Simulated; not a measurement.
# Pd4Sn2Mn2, a composed functional: a self-consistent calculation at fixed positions

Program: an electronic-structure code (development build), plane waves with its own PAW datasets. The cell is strained, with displaced atoms. It was generated, and needn't be a real material.

## Input

Lengths are in Å, energies in eV and positions fractional. Keys for the starting density, mixing and convergence are left out.

```yaml
crystal:
  lattice:
    - [-3.21252, 6.403678, 3.245496]
    - [3.186246, 0.0102, 3.198823]
    - [3.204907, 3.202263, -0.008461]
  atoms:
    - { symbol: Pd, position: [0.239971, 0.696481, 0.528745] }
    - { symbol: Pd, position: [0.74731, 0.265909, 0.484006] }
    - { symbol: Sn, position: [0.376648, 0.124802, 0.723236] }
    - { symbol: Sn, position: [0.89079, 0.62104, 0.742961] }
    - { symbol: Mn, position: [0.104253, 0.384383, 0.271842] }
    - { symbol: Mn, position: [0.620242, 0.873367, 0.240655] }
    - { symbol: Pd, position: [0.988265, 0.977733, 0.015309] }
    - { symbol: Pd, position: [0.49713, 0.492231, 0.028995] }
kpoints:
  mp_grid: { grid: [3, 5, 5], shift: [0.0, 0.5, 0.5] }
magnetization:
  spin_polarized: false
scf:
  occupations: { method: methfessel_paxton, width: 0.1278 }
  lower_state_search: "off"
hamiltonian:
  pseudopotentials: { kind: paw }
  xc:
    exchange: { pbe: { weight: 1.0, kappa: 0.666, mu: 0.1149 } }
    correlation: pbesol
basis:
  ecutwfc: 420
```

## Result

- Free energy: -47205.5974 eV per cell, -5900.6997 eV per atom (its zero depends on the PAW datasets)
- Energy extrapolated to zero smearing: -47205.5901 eV per cell
- Valence electrons: 130
- k-points at the start of the run: 38
- Spin: not polarised

Electrons near each atom are the smooth valence density's integral over a sphere (radii in Å: Pd 1.40, Sn 1.40, Mn 1.40). The spheres may overlap, only waves up to 11 Å⁻¹ are summed, and the values aren't ionic charges.

| Atom | Electrons |
|---|---|
| Pd 1 | 17.40 |
| Pd 2 | 17.35 |
| Sn 3 | 12.36 |
| Sn 4 | 12.40 |
| Mn 5 | 14.30 |
| Mn 6 | 14.23 |
| Pd 7 | 17.41 |
| Pd 8 | 17.34 |

Long-wave Fourier components of the smooth valence density, as its integral over the cell times exp(-iG·r), in electrons:

| h k l | d, Å | Re | Im |
|---|---|---|---|
| 1 0 0 | 7.434 | 2.38 | 1.20 |
| 1 0 1 | 3.861 | 3.96 | 4.25 |
| 0 1 0 | 3.858 | -6.76 | 0.97 |
| 0 1 1 | 3.856 | 3.81 | 5.28 |
| 2 0 0 | 3.717 | 5.75 | -3.63 |
| 0 0 1 | 3.710 | -2.93 | -6.85 |
| 1 1 1 | 3.697 | 0.98 | 1.11 |
| 1 -1 0 | 3.681 | -3.15 | 4.81 |
| 1 1 0 | 3.215 | 8.97 | 6.74 |
| 1 -1 -1 | 3.202 | 10.9 | 1.21 |
| 2 0 1 | 3.200 | 10.3 | -2.76 |
| 1 0 -1 | 2.956 | -5.86 | 1.40 |
| 2 1 1 | 2.945 | -4.01 | 0.86 |
| 2 -1 0 | 2.929 | 0.36 | 0.66 |

This state isn't known to be the ground state.
